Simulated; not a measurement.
# Cl2O4H4Nd2, r2SCAN: a self-consistent calculation at fixed positions

Program: an electronic-structure code (development build), plane waves with its own PAW datasets. The cell is strained, with displaced atoms. It was generated, and needn't be a real material.

## Input

Lengths are in Å, energies in eV and positions fractional. Keys for the starting density, mixing and convergence are left out.

```yaml
crystal:
  lattice:
    - [6.403028, 0.074827, -0.132578]
    - [0.046681, 3.913091, 0.079934]
    - [-2.900811, 0.096977, 6.407378]
  atoms:
    - { symbol: Cl, position: [0.251775, 0.741697, 0.444186] }
    - { symbol: Cl, position: [0.748044, 0.249163, 0.556716] }
    - { symbol: O, position: [0.560663, 0.740839, 0.161271] }
    - { symbol: O, position: [0.436539, 0.252805, 0.849849] }
    - { symbol: H, position: [0.695732, 0.729698, 0.28926] }
    - { symbol: H, position: [0.304573, 0.255418, 0.703683] }
    - { symbol: Nd, position: [0.324534, 0.250978, 0.136024] }
    - { symbol: Nd, position: [0.694557, 0.755335, 0.871942] }
    - { symbol: O, position: [0.112661, 0.734517, 0.925616] }
    - { symbol: O, position: [0.887869, 0.252915, 0.06412] }
    - { symbol: H, position: [0.121617, 0.765364, 0.771539] }
    - { symbol: H, position: [0.878382, 0.245466, 0.243022] }
kpoints:
  mp_grid: { grid: [3, 5, 3], shift: [0.0, 0.5, 0.0] }
magnetization:
  spin_polarized: false
scf:
  occupations: { method: fermi_dirac, width: 0.1138 }
  lower_state_search: standard
hamiltonian:
  pseudopotentials: { kind: paw }
  xc: r2scan
basis:
  ecutwfc: 500
```

## Result

- Free energy: -19204.3327 eV per cell, -1600.3611 eV per atom (its zero depends on the PAW datasets)
- Energy extrapolated to zero smearing: -19203.8683 eV per cell
- Valence electrons: 70
- k-points at the start of the run: 23
- Spin: not polarised

Electrons near each atom are the smooth valence density's integral over a sphere (radii in Å: Cl 1.28, O 0.95, H 0.66, Nd 1.40). The spheres may overlap, only waves up to 11 Å⁻¹ are summed, and the values aren't ionic charges.

| Atom | Electrons |
|---|---|
| Cl 1 | 6.23 |
| Cl 2 | 6.24 |
| O 3 | 5.92 |
| O 4 | 5.84 |
| H 5 | 1.13 |
| H 6 | 0.95 |
| Nd 7 | 11.38 |
| Nd 8 | 11.37 |
| O 9 | 5.75 |
| O 10 | 5.66 |
| H 11 | 0.74 |
| H 12 | 0.54 |

Long-wave Fourier components of the smooth valence density, as the integral over the cell of the density times exp(-iG·r), in electrons:

| h k l | d, Å | Re | Im |
|---|---|---|---|
| 0 0 1 | 6.342 | 20.3 | -0.24 |
| 1 0 0 | 5.775 | -10.0 | 0.38 |
| 1 0 -1 | 5.656 | 6.05 | -0.89 |
| 0 1 0 | 3.910 | -1.00 | -0.01 |
| 1 0 1 | 3.571 | -8.15 | 1.61 |
| 1 0 -2 | 3.486 | 8.76 | -0.31 |
| 0 1 1 | 3.392 | -4.49 | 0.28 |
| 1 1 0 | 3.298 | -3.12 | 1.37 |
| 0 1 -1 | 3.268 | 3.56 | -0.43 |
| 1 1 -1 | 3.218 | -4.68 | 0.89 |
| 1 -1 -1 | 3.215 | 4.97 | 0.13 |
| 2 0 -1 | 3.200 | -0.27 | 1.86 |
| 1 -1 0 | 3.181 | 2.86 | -0.15 |
| 0 0 2 | 3.171 | 5.21 | 0.76 |

This state isn't known to be the ground state. Spin polarisation was switched off, and a magnetic state may lie much lower.
